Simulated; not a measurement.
# Mg2Tl, a composed functional: a self-consistent calculation at fixed positions

Program: an electronic-structure code (development build), plane waves with its own PAW datasets. The cell is a crystal's, with a point defect. It was generated, and needn't be a real material.

## Input

Lengths are in Å, energies in eV and positions fractional. Keys for the starting density, mixing and convergence are left out.

```yaml
crystal:
  lattice:
    - [-0.036249, 3.475871, 3.433103]
    - [3.392034, -0.050742, 3.447597]
    - [3.313052, 3.411382, 0.02824]
  atoms:
    - { symbol: Mg, position: [0.234823, 0.2411, 0.276902] }
    - { symbol: Mg, position: [0.729706, 0.758238, 0.757623] }
    - { symbol: Tl, position: [0.967264, 0.99323, 0.041271] }
kpoints:
  mp_grid: { grid: [5, 5, 5], shift: [0.5, 0.5, 0.5] }
magnetization:
  spin_polarized: false
scf:
  occupations: { method: gaussian, width: 0.1797 }
  lower_state_search: "off"
hamiltonian:
  pseudopotentials: { kind: paw }
  xc: { exchange: { b88: 0.89, rpbe: 0.11 }, correlation: pbe }
basis:
  ecutwfc: 420
```

## Result

- Free energy: -15336.0745 eV per cell, -5112.0248 eV per atom (its zero depends on the PAW datasets)
- Energy extrapolated to zero smearing: -15336.0668 eV per cell
- Valence electrons: 33
- k-points at the start of the run: 63
- Spin: not polarised

Electrons near each atom are the smooth valence density's integral over a sphere (radii in Å: Mg 1.40, Tl 1.40). The spheres may overlap, only waves up to 11 Å⁻¹ are summed, and the values aren't ionic charges.

| Atom | Electrons |
|---|---|
| Mg 1 | 8.83 |
| Mg 2 | 8.84 |
| Tl 3 | 11.45 |

Long-wave Fourier components of the smooth valence density, as its integral over the cell times exp(-iG·r), in electrons:

| h k l | d, Å | Re | Im |
|---|---|---|---|
| 0 1 0 | 4.006 | 9.79 | 0.38 |
| 1 0 0 | 3.983 | 8.45 | 1.79 |
| 1 1 1 | 3.927 | 9.15 | -0.10 |
| 0 0 1 | 3.884 | 7.47 | -2.14 |
| 1 0 1 | 3.467 | -6.95 | -0.48 |
| 1 1 0 | 3.426 | -7.13 | 0.26 |
| 0 1 1 | 3.369 | -7.11 | -0.11 |
| 1 -1 0 | 2.458 | 18.0 | 2.26 |
| 2 1 1 | 2.442 | 17.9 | 2.50 |
| 0 1 -1 | 2.432 | 17.6 | 2.95 |
| 1 2 1 | 2.417 | 17.9 | 0.25 |
| 1 0 -1 | 2.387 | 16.9 | 5.02 |
| 1 1 2 | 2.377 | 17.4 | -2.64 |
| 1 -1 1 | 2.103 | 2.48 | -0.40 |

This state isn't known to be the ground state.
